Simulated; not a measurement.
# OZr, PBE: a self-consistent calculation at fixed positions

Program: an electronic-structure code (development build), plane waves with its own PAW datasets. The cell is a known structure type with other elements put in, then strained and with its atoms displaced. It was generated, and needn't be a real material.

## Input

Lengths are in Å, energies in eV and positions fractional. Keys for the starting density, mixing and convergence are left out.

```yaml
crystal:
  lattice:
    - [2.892668, -0.001732, -0.002683]
    - [-0.001732, 2.895293, 0.000847]
    - [-0.002683, 0.000847, 2.892517]
  atoms:
    - { symbol: O, position: [0.01894, 0.995708, 0.964863] }
    - { symbol: Zr, position: [0.570837, 0.606001, 0.492072] }
kpoints:
  mp_grid: { grid: [6, 6, 6], shift: [0.5, 0.0, 0.5] }
magnetization:
  spin_polarized: false
scf:
  occupations: { method: fermi_dirac }
  lower_state_search: "off"
hamiltonian:
  pseudopotentials: { kind: paw }
  xc: pbe
basis:
  ecutwfc: 420
```

## Result

- Free energy: -4752.1791 eV per cell, -2376.0896 eV per atom (its zero depends on the PAW datasets)
- Energy extrapolated to zero smearing: -4752.1654 eV per cell
- Valence electrons: 18
- k-points at the start of the run: 108
- Spin: not polarised

Electrons near each atom are the smooth valence density's integral over a sphere (radii in Å: O 0.95, Zr 1.40). The spheres may overlap, only waves up to 11 Å⁻¹ are summed, and the values aren't ionic charges.

| Atom | Electrons |
|---|---|
| O 1 | 5.67 |
| Zr 2 | 10.44 |

Long-wave Fourier components of the smooth valence density, as its integral over the cell times exp(-iG·r), in electrons:

| h k l | d, Å | Re | Im |
|---|---|---|---|
| 0 1 0 | 2.895 | -0.14 | 3.71 |
| 1 0 0 | 2.893 | -0.92 | 2.00 |
| 0 0 1 | 2.893 | -1.57 | 0.67 |
| 1 -1 0 | 2.048 | 6.30 | 0.26 |
| 1 0 -1 | 2.047 | 5.87 | -2.62 |
| 0 1 1 | 2.047 | 5.70 | -1.13 |
| 0 1 -1 | 2.046 | 5.53 | -2.75 |
| 1 1 0 | 2.045 | 4.55 | -3.21 |
| 1 0 1 | 2.043 | 6.16 | -0.96 |
| 1 -1 -1 | 1.673 | 0.20 | -1.11 |
| 1 1 -1 | 1.671 | 1.33 | 1.05 |
| 1 -1 1 | 1.670 | 0.38 | -0.33 |
| 1 1 1 | 1.669 | 1.25 | 1.91 |
| 0 2 0 | 1.448 | 1.96 | -1.25 |

This state isn't known to be the ground state.
